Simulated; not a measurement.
# S4GaInCd, r2SCAN: a self-consistent calculation at fixed positions

Program: an electronic-structure code (development build), plane waves with its own PAW datasets. The cell is strained, with displaced atoms. It was generated, and needn't be a real material.

## Input

Lengths are in Å, energies in eV and positions fractional. Keys for the starting density, mixing and convergence are left out.

```yaml
crystal:
  lattice:
    - [4.091467, 0.032083, -0.095327]
    - [-2.017949, 3.416026, 0.205653]
    - [-0.309843, 0.592959, 12.932679]
  atoms:
    - { symbol: S, position: [0.993875, 0.995725, 0.344653] }
    - { symbol: S, position: [0.335692, 0.669749, 0.101232] }
    - { symbol: Ga, position: [0.331279, 0.669974, 0.283115] }
    - { symbol: In, position: [0.330967, 0.667442, 0.802449] }
    - { symbol: Cd, position: [0.004789, 0.006066, 0.534379] }
    - { symbol: S, position: [0.690664, 0.347574, 0.9251] }
    - { symbol: S, position: [0.329344, 0.664684, 0.611638] }
kpoints:
  mp_grid: { grid: [5, 5, 2], shift: [0.0, 0.0, 0.5] }
magnetization:
  spin_polarized: false
scf:
  occupations: { method: fermi_dirac }
  lower_state_search: "off"
hamiltonian:
  pseudopotentials: { kind: paw }
  xc: r2scan
basis:
  ecutwfc: 500
```

## Result

- Free energy: -21295.2308 eV per cell, -3042.1758 eV per atom (its zero depends on the PAW datasets)
- Energy extrapolated to zero smearing: -21295.1781 eV per cell
- Valence electrons: 70
- k-points at the start of the run: 25
- Spin: not polarised

Electrons near each atom are the smooth valence density's integral over a sphere (radii in Å: S 1.32, Ga 1.40, In 1.40, Cd 1.40). The spheres may overlap, only waves up to 11 Å⁻¹ are summed, and the values aren't ionic charges.

| Atom | Electrons |
|---|---|
| S 1 | 5.38 |
| S 2 | 5.01 |
| Ga 3 | 11.92 |
| In 4 | 11.28 |
| Cd 5 | 18.81 |
| S 6 | 5.00 |
| S 7 | 5.44 |

Long-wave Fourier components of the smooth valence density, as the integral over the cell of the density times exp(-iG·r), in electrons:

| h k l | d, Å | Re | Im |
|---|---|---|---|
| 0 0 1 | 12.881 | -15.3 | 1.72 |
| 0 0 2 | 6.440 | 0.32 | 2.78 |
| 0 0 3 | 4.293 | -9.67 | 15.7 |
| 1 0 0 | 3.539 | 4.75 | -18.9 |
| 1 -1 0 | 3.480 | 3.43 | 18.5 |
| 1 -1 -1 | 3.436 | -20.2 | -2.24 |
| 0 1 0 | 3.421 | 4.03 | 18.2 |
| 1 0 1 | 3.418 | -19.7 | 3.03 |
| 1 0 -1 | 3.408 | -15.1 | 1.73 |
| 0 1 1 | 3.385 | -15.2 | -0.97 |
| 1 -1 1 | 3.287 | -15.0 | -1.20 |
| 0 1 -1 | 3.233 | -19.8 | -1.30 |
| 0 0 4 | 3.220 | 8.79 | -27.2 |
| 1 -1 -2 | 3.181 | 18.4 | -6.63 |

This state isn't known to be the ground state.
